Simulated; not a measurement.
# Sb2I6, a composed functional: a self-consistent calculation at fixed positions

Program: an electronic-structure code (development build), plane waves with its own PAW datasets. The cell is strained, with displaced atoms. It was generated, and needn't be a real material.

## Input

Lengths are in Å, energies in eV and positions fractional. Keys for the starting density, mixing and convergence are left out.

```yaml
crystal:
  lattice:
    - [3.778425, 6.441745, 0.079113]
    - [-3.733892, 6.416034, 0.02902]
    - [0.031811, -4.22778, 7.077624]
  atoms:
    - { symbol: Sb, position: [0.188124, 0.186203, 0.55234] }
    - { symbol: Sb, position: [0.828452, 0.828016, 0.454428] }
    - { symbol: I, position: [0.445701, 0.07239, 0.251927] }
    - { symbol: I, position: [0.737086, 0.403747, 0.212993] }
    - { symbol: I, position: [0.06747, 0.742727, 0.220855] }
    - { symbol: I, position: [0.589717, 0.917435, 0.768429] }
    - { symbol: I, position: [0.25619, 0.57689, 0.757478] }
    - { symbol: I, position: [0.909886, 0.288933, 0.767526] }
kpoints:
  mp_grid: { grid: [3, 3, 3], shift: [0.5, 0.5, 0.0] }
magnetization:
  spin_polarized: false
scf:
  occupations: { method: methfessel_paxton, width: 0.0258 }
  lower_state_search: "off"
hamiltonian:
  pseudopotentials: { kind: paw }
  xc: { exchange: { slater: 0.83, rpw86: 0.17 }, correlation: pbesol }
basis:
  ecutwfc: 420
```

## Result

- Free energy: -56771.4831 eV per cell, -7096.4354 eV per atom (its zero depends on the PAW datasets)
- Energy extrapolated to zero smearing: -56771.4831 eV per cell
- Valence electrons: 132
- k-points at the start of the run: 14
- Spin: not polarised

Electrons near each atom are the smooth valence density's integral over a sphere (radii in Å: Sb 1.40, I 1.40). The spheres may overlap, only waves up to 11 Å⁻¹ are summed, and the values aren't ionic charges.

| Atom | Electrons |
|---|---|
| Sb 1 | 12.82 |
| Sb 2 | 12.83 |
| I 3 | 15.02 |
| I 4 | 14.97 |
| I 5 | 15.01 |
| I 6 | 14.99 |
| I 7 | 15.01 |
| I 8 | 14.99 |

Long-wave Fourier components of the smooth valence density, as its integral over the cell times exp(-iG·r), in electrons:

| h k l | d, Å | Re | Im |
|---|---|---|---|
| 0 0 1 | 7.112 | -14.9 | 0.95 |
| 1 0 0 | 6.257 | 8.59 | 4.27 |
| 0 1 0 | 6.184 | 7.52 | -0.79 |
| 1 1 -1 | 6.127 | 7.27 | 0.78 |
| 1 1 0 | 5.547 | -17.9 | 4.77 |
| 0 1 -1 | 5.538 | -19.2 | 5.23 |
| 1 0 -1 | 5.506 | -16.8 | 2.63 |
| 1 0 1 | 4.165 | 1.24 | 4.22 |
| 0 1 1 | 4.109 | -5.11 | -3.39 |
| 1 1 -2 | 4.072 | 0.47 | 3.60 |
| 1 -1 0 | 3.756 | -18.5 | -0.07 |
| 2 1 -1 | 3.733 | -13.0 | -1.72 |
| 1 2 -1 | 3.712 | -13.2 | -1.95 |
| 1 1 1 | 3.583 | 21.8 | -4.73 |

This state isn't known to be the ground state.
